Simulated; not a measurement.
# O7Be4Te, a composed functional: a self-consistent calculation at fixed positions

Program: an electronic-structure code (development build), plane waves with its own PAW datasets. The cell is a slab in vacuum. It was generated, and needn't be a real material.

## Input

Lengths are in Å, energies in eV and positions fractional. Keys for the starting density, mixing and convergence are left out.

```yaml
crystal:
  lattice:
    - [5.352128, 0.0, 0.0]
    - [2.589161, -4.793943, 0.0]
    - [0.0, 0.0, 15.396219]
  atoms:
    - { symbol: O, position: [0.981876, 0.941364, 0.195683] }
    - { symbol: O, position: [0.482589, 0.464899, 0.189241] }
    - { symbol: O, position: [0.008327, 0.438414, 0.213121] }
    - { symbol: O, position: [0.841964, 0.833925, 0.056401] }
    - { symbol: O, position: [0.333944, 0.818584, 0.046986] }
    - { symbol: O, position: [0.49181, 0.947646, 0.197687] }
    - { symbol: O, position: [0.830843, 0.309171, 0.054451] }
    - { symbol: Be, position: [0.838956, 0.802672, 0.167659] }
    - { symbol: Be, position: [0.67027, 0.633587, 0.018804] }
    - { symbol: Be, position: [0.308116, 0.813422, 0.162891] }
    - { symbol: Be, position: [0.823367, 0.279436, 0.161601] }
    - { symbol: Te, position: [0.329065, 0.310812, 0.264402] }
kpoints:
  mp_grid: { grid: [4, 4, 1], shift: [0.0, 0.5, 0.0] }
magnetization:
  spin_polarized: false
scf:
  occupations: { method: fermi_dirac }
  lower_state_search: "off"
hamiltonian:
  pseudopotentials: { kind: paw }
  xc: { exchange: { rpbe: 0.49, rpw86: 0.51 }, correlation: pbe }
basis:
  ecutwfc: 420
```

## Result

- Free energy: -11385.7341 eV per cell, -948.8112 eV per atom (its zero depends on the PAW datasets)
- Energy extrapolated to zero smearing: -11385.6392 eV per cell
- Valence electrons: 66
- k-points at the start of the run: 8
- Spin: not polarised

Electrons near each atom are the smooth valence density's integral over a sphere (radii in Å: O 0.95, Be 1.31, Te 1.40). The spheres may overlap, only waves up to 11 Å⁻¹ are summed, and the values aren't ionic charges.

| Atom | Electrons |
|---|---|
| O 1 | 5.95 |
| O 2 | 5.87 |
| O 3 | 5.94 |
| O 4 | 5.44 |
| O 5 | 5.49 |
| O 6 | 5.80 |
| O 7 | 5.56 |
| Be 8 | 4.70 |
| Be 9 | 2.96 |
| Be 10 | 4.06 |
| Be 11 | 3.65 |
| Te 12 | 15.05 |

Long-wave Fourier components of the smooth valence density, as the integral over the cell of the density times exp(-iG·r), in electrons:

| h k l | d, Å | Re | Im |
|---|---|---|---|
| 0 0 1 | 15.396 | 28.0 | -48.8 |
| 0 0 2 | 7.698 | -19.3 | -26.6 |
| 0 0 3 | 5.132 | -7.71 | 10.2 |
| 0 1 0 | 4.794 | -1.49 | -4.64 |
| 1 0 0 | 4.709 | -2.64 | -4.98 |
| 1 1 0 | 4.637 | -3.06 | 4.69 |
| 0 1 1 | 4.577 | -5.11 | 9.88 |
| 0 1 -1 | 4.577 | 11.6 | 3.52 |
| 1 0 1 | 4.503 | -5.88 | 9.92 |
| 1 0 -1 | 4.503 | 10.7 | 2.29 |
| 1 1 1 | 4.440 | 13.5 | 0.95 |
| 1 1 -1 | 4.440 | -2.37 | -11.1 |
| 0 1 2 | 4.069 | 11.8 | 10.5 |
| 0 1 -2 | 4.069 | 0.09 | 16.8 |

This state isn't known to be the ground state.
